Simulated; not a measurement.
# Al2Ag2Te4, PBE with spin-orbit coupling: a self-consistent calculation at fixed positions

Program: an electronic-structure code (development build), plane waves with its own PAW datasets. The cell matches entry 1509169 of the Crystallography Open Database, at 1.046 times its volume per atom.

## Input

Lengths are in Å, energies in eV and positions fractional. Keys for the starting density, mixing and convergence are left out.

```yaml
crystal:
  lattice:
    - [0.0, 6.390459, 0.0]
    - [6.390459, 0.0, 0.0]
    - [3.195229, 3.195229, -6.003742]
  atoms:
    - { symbol: Al, position: [0.5, 0.5, 0.0] }
    - { symbol: Al, position: [0.25, 0.75, 0.5] }
    - { symbol: Ag, position: [0.0, 0.0, 0.0] }
    - { symbol: Ag, position: [0.75, 0.25, 0.5] }
    - { symbol: Te, position: [0.375, 0.385, 0.75] }
    - { symbol: Te, position: [0.615, 0.125, 0.25] }
    - { symbol: Te, position: [0.875, 0.865, 0.75] }
    - { symbol: Te, position: [0.135, 0.625, 0.25] }
kpoints:
  mp_grid: { grid: [3, 3, 3], shift: [0.0, 0.0, 0.5] }
magnetization:
  noncollinear: true
  spin_orbit: true
scf:
  occupations: { method: fermi_dirac }
hamiltonian:
  pseudopotentials: { kind: paw_fr }
  xc: pbe
basis:
  ecutwfc: 420
```

## Result

- Free energy: -44194.2637 eV per cell, -5524.2830 eV per atom (its zero depends on the PAW datasets)
- Energy extrapolated to zero smearing: -44194.2636 eV per cell
- Valence electrons: 108
- k-points at the start of the run: 6
- Spin: spinor wavefunctions, with every site's spin moment under 0.01 μB

Electrons near each atom are the smooth valence density's integral over a sphere (radii in Å: Al 1.40, Ag 1.40, Te 1.40). The spheres may overlap, only waves up to 11 Å⁻¹ are summed, and the values aren't ionic charges.

| Atom | Electrons |
|---|---|
| Al 1 | 1.99 |
| Al 2 | 1.99 |
| Ag 3 | 18.10 |
| Ag 4 | 18.10 |
| Te 5 | 14.21 |
| Te 6 | 14.21 |
| Te 7 | 14.21 |
| Te 8 | 14.21 |

Long-wave Fourier components of the smooth valence density, as its integral over the cell times exp(-iG·r), in electrons:

| h k l | d, Å | Re | Im |
|---|---|---|---|
| 0 1 0 | 5.641 | 13.8 | -13.8 |
| 0 1 1 | 5.641 | 13.8 | 13.8 |
| 1 0 0 | 5.641 | 13.8 | 13.8 |
| 1 0 1 | 5.641 | 13.8 | -13.8 |
| 1 1 2 | 3.610 | 30.1 | -43.3 |
| 1 1 0 | 3.610 | 30.1 | 43.3 |
| 1 -1 1 | 3.610 | 30.1 | 43.3 |
| 1 -1 -1 | 3.610 | 30.1 | -43.3 |
| 0 1 2 | 3.392 | 14.0 | -14.0 |
| 1 0 2 | 3.392 | 14.0 | 14.0 |
| 0 1 -1 | 3.392 | 14.0 | 14.0 |
| 1 0 -1 | 3.392 | 14.0 | -14.0 |
| 0 2 1 | 3.195 | -11.9 | 0.00 |
| 2 0 1 | 3.195 | -11.9 | 0.00 |

This state isn't known to be the ground state.
